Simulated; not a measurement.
# P2F2Au2Sc4Ga4, r2SCAN: a self-consistent calculation at fixed positions

Program: an electronic-structure code (development build), plane waves with its own PAW datasets. The cell is a stack of two films. It was generated, and needn't be a real material.

## Input

Lengths are in Å, energies in eV and positions fractional. Keys for the starting density, mixing and convergence are left out.

```yaml
crystal:
  lattice:
    - [3.688425, -8.7e-05, -0.000193]
    - [-8.8e-05, 3.751478, -0.000626]
    - [-0.000964, -0.003073, 18.405587]
  atoms:
    - { symbol: P, position: [0.763475, 0.288516, 0.317057] }
    - { symbol: P, position: [0.288463, 0.780445, 0.322405] }
    - { symbol: F, position: [0.323404, 0.251955, 0.103526] }
    - { symbol: F, position: [0.767587, 0.758141, 0.164546] }
    - { symbol: Au, position: [0.273205, 0.301768, 0.21917] }
    - { symbol: Au, position: [0.83658, 0.797648, 0.054555] }
    - { symbol: Sc, position: [0.523633, 0.823348, 0.456423] }
    - { symbol: Sc, position: [0.590856, 0.293101, 0.760836] }
    - { symbol: Sc, position: [0.103552, 0.791752, 0.599031] }
    - { symbol: Sc, position: [0.172406, 0.37546, 0.930825] }
    - { symbol: Ga, position: [0.568967, 0.286739, 0.580288] }
    - { symbol: Ga, position: [0.566484, 0.775162, 0.891044] }
    - { symbol: Ga, position: [0.124187, 0.275096, 0.483788] }
    - { symbol: Ga, position: [0.092216, 0.805744, 0.790631] }
kpoints:
  mp_grid: { grid: [5, 5, 1], shift: [0.0, 0.0, 0.5] }
magnetization:
  spin_polarized: false
scf:
  occupations: { method: cold, width: 0.1753 }
  lower_state_search: "off"
hamiltonian:
  pseudopotentials: { kind: paw }
  xc: r2scan
basis:
  ecutwfc: 500
```

## Result

- Free energy: -53186.0796 eV per cell, -3799.0057 eV per atom (its zero depends on the PAW datasets)
- Energy extrapolated to zero smearing: -53186.0754 eV per cell
- Valence electrons: 158
- k-points at the start of the run: 13
- Spin: not polarised

Electrons near each atom are the smooth valence density's integral over a sphere (radii in Å: P 1.39, F 0.96, Au 1.40, Sc 1.40, Ga 1.40). The spheres may overlap, only waves up to 11 Å⁻¹ are summed, and the values aren't ionic charges.

| Atom | Electrons |
|---|---|
| P 1 | 4.33 |
| P 2 | 4.39 |
| F 3 | 6.66 |
| F 4 | 6.69 |
| Au 5 | 17.72 |
| Au 6 | 17.65 |
| Sc 7 | 9.77 |
| Sc 8 | 9.53 |
| Sc 9 | 9.62 |
| Sc 10 | 9.57 |
| Ga 11 | 12.48 |
| Ga 12 | 12.44 |
| Ga 13 | 12.53 |
| Ga 14 | 12.34 |

Long-wave Fourier components of the smooth valence density, as its integral over the cell times exp(-iG·r), in electrons:

| h k l | d, Å | Re | Im |
|---|---|---|---|
| 0 0 1 | 18.406 | 6.77 | 0.43 |
| 0 0 2 | 9.203 | 9.07 | -8.94 |
| 0 0 3 | 6.135 | -30.9 | 7.21 |
| 0 0 4 | 4.601 | 8.69 | -11.0 |
| 0 1 0 | 3.752 | -1.03 | 1.45 |
| 1 0 0 | 3.688 | -4.34 | -11.4 |
| 0 0 5 | 3.681 | 5.70 | -5.33 |
| 0 1 -1 | 3.676 | 10.7 | 17.1 |
| 0 1 1 | 3.676 | -12.4 | 21.6 |
| 1 0 -1 | 3.617 | 11.0 | 10.6 |
| 1 0 1 | 3.616 | -0.21 | 8.21 |
| 0 1 -2 | 3.474 | 13.1 | 8.07 |
| 0 1 2 | 3.474 | -6.24 | 6.86 |
| 1 0 -2 | 3.424 | -2.59 | 13.8 |

This state isn't known to be the ground state.
